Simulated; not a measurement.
# Pr2Co2SiC, PBE: a self-consistent calculation at fixed positions

Program: an electronic-structure code (development build), plane waves with its own PAW datasets. The cell is strained, with displaced atoms. It was generated, and needn't be a real material.

## Input

Lengths are in Å, energies in eV and positions fractional. Keys for the starting density, mixing and convergence are left out.

```yaml
crystal:
  lattice:
    - [-1.978818, 2.979105, 4.519639]
    - [3.917447, -0.043667, 0.011768]
    - [1.912202, 3.004967, -4.566871]
  atoms:
    - { symbol: Pr, position: [0.298218, 0.831312, 0.681499] }
    - { symbol: Pr, position: [0.678298, 0.198347, 0.282845] }
    - { symbol: Co, position: [0.786491, 0.422788, 0.808476] }
    - { symbol: Co, position: [0.229203, 0.562974, 0.183765] }
    - { symbol: Si, position: [0.991337, 0.964314, 0.975582] }
    - { symbol: C, position: [0.488608, 0.498719, 0.505601] }
kpoints:
  mp_grid: { grid: [4, 5, 4], shift: [0.0, 0.0, 0.0] }
magnetization:
  spin_polarized: false
scf:
  occupations: { method: fermi_dirac }
  lower_state_search: "off"
hamiltonian:
  pseudopotentials: { kind: paw }
  xc: pbe
basis:
  ecutwfc: 420
```

## Result

- Free energy: -25009.5614 eV per cell, -4168.2602 eV per atom (its zero depends on the PAW datasets)
- Energy extrapolated to zero smearing: -25009.1268 eV per cell
- Valence electrons: 68
- k-points at the start of the run: 42
- Spin: not polarised

Electrons near each atom are the smooth valence density's integral over a sphere (radii in Å: Pr 1.40, Co 1.39, Si 1.40, C 1.06). The spheres may overlap, only waves up to 11 Å⁻¹ are summed, and the values aren't ionic charges.

| Atom | Electrons |
|---|---|
| Pr 1 | 10.47 |
| Pr 2 | 10.43 |
| Co 3 | 17.34 |
| Co 4 | 17.38 |
| Si 5 | 3.74 |
| C 6 | 3.94 |

Long-wave Fourier components of the smooth valence density, as its integral over the cell times exp(-iG·r), in electrons:

| h k l | d, Å | Re | Im |
|---|---|---|---|
| 0 0 1 | 5.034 | 5.06 | 0.16 |
| 1 0 0 | 4.963 | -2.16 | -0.88 |
| 1 0 -1 | 4.549 | 21.2 | -1.52 |
| 0 1 0 | 3.605 | -20.3 | -1.27 |
| 1 -1 -1 | 3.590 | -23.9 | 2.56 |
| 1 -1 0 | 3.311 | -24.0 | -0.75 |
| 0 1 1 | 3.244 | -7.20 | 0.32 |
| 1 0 1 | 2.991 | -6.82 | 2.93 |
| 1 0 -2 | 2.722 | 20.2 | -3.05 |
| 0 1 -1 | 2.694 | -7.90 | -1.60 |
| 2 0 -1 | 2.688 | 6.18 | -0.01 |
| 2 -1 -1 | 2.660 | 0.76 | 2.64 |
| 1 -1 -2 | 2.646 | 6.43 | 0.05 |
| 1 1 0 | 2.636 | 15.1 | 0.20 |

This state isn't known to be the ground state.
